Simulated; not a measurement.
# PIn, a composed functional: a self-consistent calculation at fixed positions

Program: an electronic-structure code (development build), plane waves with its own PAW datasets. The cell matches entry 1538565 of the Crystallography Open Database, at 0.976 times its volume per atom.

## Input

Lengths are in Å, energies in eV and positions fractional. Keys for the starting density, mixing and convergence are left out.

```yaml
crystal:
  lattice:
    - [0.0, 2.832408, 2.832408]
    - [2.832408, 0.0, 2.832408]
    - [2.832408, 2.832408, 0.0]
  atoms:
    - { symbol: P, position: [0.5, 0.5, 0.5] }
    - { symbol: In, position: [0.0, 0.0, 0.0] }
kpoints:
  mp_grid: { grid: [3, 3, 3], shift: [0, 0, 0] }
magnetization:
  spin_polarized: false
scf:
  occupations: { method: fermi_dirac }
hamiltonian:
  pseudopotentials: { kind: paw }
  xc:
    exchange: hjs_pbesol
    correlation: pbesol
    exx: { coeff: 0.19, omega: 0.296 }
basis:
  ecutwfc: 420
```

## Result

The hybrid ran on the mesh above. Its free energy and density were then corrected to a 6×6×6 mesh, by adding the change that a PBEsol run showed between the two meshes.

- Free energy: -6287.0106 eV per cell, -3143.5053 eV per atom (its zero depends on the PAW datasets)
- Valence electrons: 18
- k-points at the start of the run: 4
- Spin: not polarised

Electrons near each atom are the smooth valence density's integral over a sphere (radii in Å: P 1.39, In 1.40). The spheres may overlap, only waves up to 11 Å⁻¹ are summed, and the values aren't ionic charges.

| Atom | Electrons |
|---|---|
| P 1 | 4.30 |
| In 2 | 11.32 |

Long-wave Fourier components of the smooth valence density, as its integral over the cell times exp(-iG·r), in electrons:

| h k l | d, Å | Re | Im |
|---|---|---|---|
| 0 0 1 | 3.271 | 5.97 | 0.00 |
| 0 1 0 | 3.271 | 5.97 | 0.00 |
| 1 0 0 | 3.271 | 5.97 | 0.00 |
| 1 1 1 | 3.271 | 5.97 | 0.00 |
| 0 1 1 | 2.832 | 8.63 | 0.00 |
| 1 0 1 | 2.832 | 8.63 | 0.00 |
| 1 1 0 | 2.832 | 8.63 | 0.00 |
| 1 2 1 | 2.003 | 5.05 | 0.00 |
| 2 1 1 | 2.003 | 5.05 | 0.00 |
| 0 1 -1 | 2.003 | 5.05 | 0.00 |
| 1 0 -1 | 2.003 | 5.05 | 0.00 |
| 1 1 2 | 2.003 | 5.05 | 0.00 |
| 1 -1 0 | 2.003 | 5.05 | 0.00 |
| 0 1 2 | 1.708 | 3.77 | 0.00 |

This state isn't known to be the ground state.
